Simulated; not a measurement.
# Fe2VBa3O9, a composed functional: a self-consistent calculation at fixed positions

Program: an electronic-structure code (development build), plane waves with its own PAW datasets. The cell is a known structure type with other elements put in, at an estimated volume. It was generated, and needn't be a real material.

## Input

Lengths are in Å, energies in eV and positions fractional. Keys for the starting density, mixing and convergence are left out.

```yaml
crystal:
  lattice:
    - [2.87157949, 4.97370926, 0.0]
    - [-2.87156947, 4.97370926, 0.0]
    - [0.0, 0.0, 7.05845939]
  atoms:
    - { symbol: Fe, position: [0.3333, 0.3334, 0.174] }
    - { symbol: Fe, position: [0.6667, 0.6666, 0.826] }
    - { symbol: V, position: [0.0, 0.0, 0.5] }
    - { symbol: Ba, position: [0.0, 0.0, 0.0] }
    - { symbol: Ba, position: [0.3333, 0.3334, 0.6659] }
    - { symbol: Ba, position: [0.6667, 0.6666, 0.3341] }
    - { symbol: O, position: [0.5, 0.5, 0.0] }
    - { symbol: O, position: [0.0, 0.5, 0.0] }
    - { symbol: O, position: [0.5, 0.0, 0.0] }
    - { symbol: O, position: [0.1732, 0.1732, 0.3216] }
    - { symbol: O, position: [0.6536, 0.1732, 0.3216] }
    - { symbol: O, position: [0.1732, 0.6536, 0.3216] }
    - { symbol: O, position: [0.3464, 0.8268, 0.6784] }
    - { symbol: O, position: [0.8268, 0.8268, 0.6784] }
    - { symbol: O, position: [0.8268, 0.3464, 0.6784] }
kpoints:
  mp_grid: { grid: [4, 4, 3], shift: [0.0, 0.0, 0.0] }
magnetization:
  spin_polarized: false
scf:
  occupations: { method: gaussian, width: 0.0116 }
  lower_state_search: "off"
hamiltonian:
  pseudopotentials: { kind: paw }
  xc:
    exchange: { pbe: { weight: 1.0, kappa: 1.108, mu: 0.2249 } }
    correlation: pbe
basis:
  ecutwfc: 420
```

## Result

- Free energy: -34893.7367 eV per cell, -2326.2491 eV per atom (its zero depends on the PAW datasets)
- Energy extrapolated to zero smearing: -34893.7359 eV per cell
- Valence electrons: 129
- k-points at the start of the run: 17
- Spin: not polarised

Electrons near each atom are the smooth valence density's integral over a sphere (radii in Å: Fe 1.40, V 1.40, Ba 1.40, O 0.95). The spheres may overlap, only waves up to 11 Å⁻¹ are summed, and the values aren't ionic charges.

| Atom | Electrons |
|---|---|
| Fe 1 | 16.30 |
| Fe 2 | 16.30 |
| V 3 | 12.04 |
| Ba 4 | 7.42 |
| Ba 5 | 7.41 |
| Ba 6 | 7.41 |
| O 7 | 5.56 |
| O 8 | 5.56 |
| O 9 | 5.56 |
| O 10 | 5.61 |
| O 11 | 5.61 |
| O 12 | 5.61 |
| O 13 | 5.61 |
| O 14 | 5.61 |
| O 15 | 5.61 |

Long-wave Fourier components of the smooth valence density, as its integral over the cell times exp(-iG·r), in electrons:

| h k l | d, Å | Re | Im |
|---|---|---|---|
| 0 0 1 | 7.059 | 4.23 | 0.00 |
| 1 0 0 | 4.974 | -4.72 | 0.00 |
| 1 1 0 | 4.974 | -4.72 | 0.00 |
| 0 1 0 | 4.974 | -4.74 | 0.00 |
| 1 0 1 | 4.066 | -35.0 | 0.00 |
| 1 0 -1 | 4.066 | 6.28 | 0.00 |
| 1 1 1 | 4.066 | 6.28 | 0.00 |
| 1 1 -1 | 4.066 | -35.0 | 0.00 |
| 0 1 1 | 4.066 | -35.0 | 0.00 |
| 0 1 -1 | 4.066 | 6.27 | 0.00 |
| 0 0 2 | 3.529 | -8.42 | 0.00 |
| 1 0 2 | 2.878 | -1.10 | 0.00 |
| 1 0 -2 | 2.878 | 26.4 | 0.00 |
| 1 1 2 | 2.878 | 26.4 | 0.00 |

This state isn't known to be the ground state.
